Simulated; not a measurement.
# B2Na6S6, a composed functional: a self-consistent calculation at fixed positions

Program: an electronic-structure code (development build), plane waves with its own PAW datasets. The cell is a slab in vacuum. It was generated, and needn't be a real material.

## Input

Lengths are in Å, energies in eV and positions fractional. Keys for the starting density, mixing and convergence are left out.

```yaml
crystal:
  lattice:
    - [8.426708, 0.0, 0.0]
    - [0.093223, -7.095454, 0.0]
    - [0.0, 0.0, 16.492509]
  atoms:
    - { symbol: B, position: [0.446155, 0.265867, 0.278875] }
    - { symbol: B, position: [0.064323, 0.9417, 0.185642] }
    - { symbol: Na, position: [0.387707, 0.099021, 0.132168] }
    - { symbol: Na, position: [0.974819, 0.161831, 0.029344] }
    - { symbol: Na, position: [0.426315, 0.604161, 0.038289] }
    - { symbol: Na, position: [0.851383, 0.565837, 0.149029] }
    - { symbol: S, position: [0.527908, 0.38101, 0.202657] }
    - { symbol: S, position: [0.949351, 0.774704, 0.270299] }
    - { symbol: Na, position: [0.718611, 0.134989, 0.24846] }
    - { symbol: Na, position: [0.22937, 0.623029, 0.247952] }
    - { symbol: S, position: [0.712616, 0.904501, 0.05726] }
    - { symbol: S, position: [0.430198, 0.031764, 0.280991] }
    - { symbol: S, position: [0.158456, 0.850284, 0.088253] }
    - { symbol: S, position: [0.053313, 0.211704, 0.175903] }
kpoints:
  mp_grid: { grid: [2, 3, 1], shift: [0.5, 0.5, 0.0] }
magnetization:
  spin_polarized: false
scf:
  occupations: { method: fermi_dirac }
  lower_state_search: "off"
hamiltonian:
  pseudopotentials: { kind: paw }
  xc: { exchange: { b88: 0.17, rpbe: 0.83 }, correlation: pbesol }
basis:
  ecutwfc: 420
```

## Result

- Free energy: -14716.1125 eV per cell, -1051.1509 eV per atom (its zero depends on the PAW datasets)
- Energy extrapolated to zero smearing: -14716.0717 eV per cell
- Valence electrons: 96
- k-points at the start of the run: 3
- Spin: not polarised

Electrons near each atom are the smooth valence density's integral over a sphere (radii in Å: B 1.15, Na 1.40, S 1.32). The spheres may overlap, only waves up to 11 Å⁻¹ are summed, and the values aren't ionic charges.

| Atom | Electrons |
|---|---|
| B 1 | 3.43 |
| B 2 | 2.76 |
| Na 3 | 8.38 |
| Na 4 | 8.27 |
| Na 5 | 8.11 |
| Na 6 | 8.22 |
| S 7 | 5.68 |
| S 8 | 5.28 |
| Na 9 | 8.34 |
| Na 10 | 8.21 |
| S 11 | 5.09 |
| S 12 | 5.60 |
| S 13 | 5.42 |
| S 14 | 5.42 |

Long-wave Fourier components of the smooth valence density, as its integral over the cell times exp(-iG·r), in electrons:

| h k l | d, Å | Re | Im |
|---|---|---|---|
| 0 0 1 | 16.492 | 42.2 | -68.3 |
| 1 0 0 | 8.426 | 0.69 | -3.53 |
| 0 0 2 | 8.246 | -20.6 | -37.5 |
| 1 0 1 | 7.503 | 0.26 | -0.58 |
| 1 0 -1 | 7.503 | 6.02 | -1.82 |
| 0 1 0 | 7.096 | 10.2 | -2.34 |
| 0 1 1 | 6.518 | 0.84 | -5.67 |
| 0 1 -1 | 6.518 | 7.75 | 6.44 |
| 1 0 2 | 5.894 | 0.60 | -2.87 |
| 1 0 -2 | 5.894 | 3.97 | 4.21 |
| 0 0 3 | 5.497 | -4.96 | 4.76 |
| 1 1 0 | 5.463 | 8.26 | 7.26 |
| 1 -1 0 | 5.393 | -3.71 | -2.68 |
| 0 1 2 | 5.378 | -0.65 | 3.41 |

This state isn't known to be the ground state.
